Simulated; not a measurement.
# FeF3La, r2SCAN +U with spin-orbit coupling: a self-consistent calculation at fixed positions

Program: an electronic-structure code (development build), plane waves with its own PAW datasets. The cell is a known structure type with other elements put in, at an estimated volume. It was generated, and needn't be a real material.

## Input

Lengths are in Å, energies in eV and positions fractional. Keys for the starting density, mixing and convergence are left out.

```yaml
crystal:
  lattice:
    - [4.093584, 0.0, 0.0]
    - [0.0, 4.093584, 0.0]
    - [0.0, 0.0, 4.093584]
  atoms:
    - { symbol: Fe, position: [0.5, 0.5, 0.5], spin: 4, spin_axis: [-0.54673, -0.82764, 0.12686] }
    - { symbol: F, position: [0.5, 0.5, 0.0] }
    - { symbol: F, position: [0.0, 0.5, 0.5] }
    - { symbol: F, position: [0.5, 0.0, 0.5] }
    - { symbol: La, position: [0.0, 0.0, 0.0] }
kpoints:
  mp_grid: { grid: [5, 5, 5], shift: [0.5, 0.5, 0.5] }
magnetization:
  noncollinear: true
  spin_orbit: true
scf:
  occupations: { method: fermi_dirac, width: 0.0105 }
hamiltonian:
  pseudopotentials: { kind: paw_fr }
  xc: r2scan
  hubbard:
    projectors: all-electron-ortho-atomic
    sites: [{ species: Fe, l: d, u_eff: 5.22 }]
basis:
  ecutwfc: 500
```

## Result

- Free energy: -13165.8733 eV per cell, -2633.1747 eV per atom (its zero depends on the PAW datasets)
- Energy extrapolated to zero smearing: -13165.8725 eV per cell
- Valence electrons: 48
- k-points at the start of the run: 63
- Spin: spinor wavefunctions
- Total spin moment of the cell: about (-1.2, -1.9, 0.3) μB

Electrons near each atom are the smooth valence density's integral over a sphere (radii in Å: Fe 1.40, F 0.96, La 1.40). The spheres may overlap, only waves up to 11 Å⁻¹ are summed, and the values aren't ionic charges. The spin moments are the program's own, under a smooth weight round each atom that overlaps its neighbours', so an atom can show some of a neighbour's spin and they needn't add up to the total.

| Atom | Electrons | Spin moment (x, y, z), μB |
|---|---|---|
| Fe 1 | 15.97 | -1.50, -2.27, 0.35 |
| F 2 | 6.77 | -0.10, -0.15, 0.02 |
| F 3 | 6.77 | -0.10, -0.15, 0.02 |
| F 4 | 6.77 | -0.10, -0.15, 0.02 |
| La 5 | 8.13 | 0.18, 0.27, -0.04 |

Eigenvalues of the Hubbard occupation matrices (spin and orbital together):

- Fe 1 3d: 0.01 0.04 0.04 0.93 0.93 0.98 0.98 0.99 0.99 0.99

Long-wave Fourier components of the smooth valence density, as its integral over the cell times exp(-iG·r), in electrons:

| h k l | d, Å | Re | Im |
|---|---|---|---|
| 0 0 1 | 4.094 | -13.4 | 0.00 |
| 0 1 0 | 4.094 | -13.4 | 0.00 |
| 1 0 0 | 4.094 | -13.4 | 0.00 |
| 0 1 1 | 2.895 | 9.70 | 0.00 |
| 0 1 -1 | 2.895 | 9.80 | 0.00 |
| 1 0 1 | 2.895 | 9.80 | 0.00 |
| 1 0 -1 | 2.895 | 9.70 | 0.00 |
| 1 1 0 | 2.895 | 9.69 | 0.00 |
| 1 -1 0 | 2.895 | 9.80 | 0.00 |
| 1 1 1 | 2.363 | 6.54 | 0.00 |
| 1 1 -1 | 2.363 | 6.54 | 0.00 |
| 1 -1 1 | 2.363 | 6.48 | 0.00 |
| 1 -1 -1 | 2.363 | 6.53 | 0.00 |
| 0 0 2 | 2.047 | 22.8 | 0.00 |

This state isn't known to be the ground state.
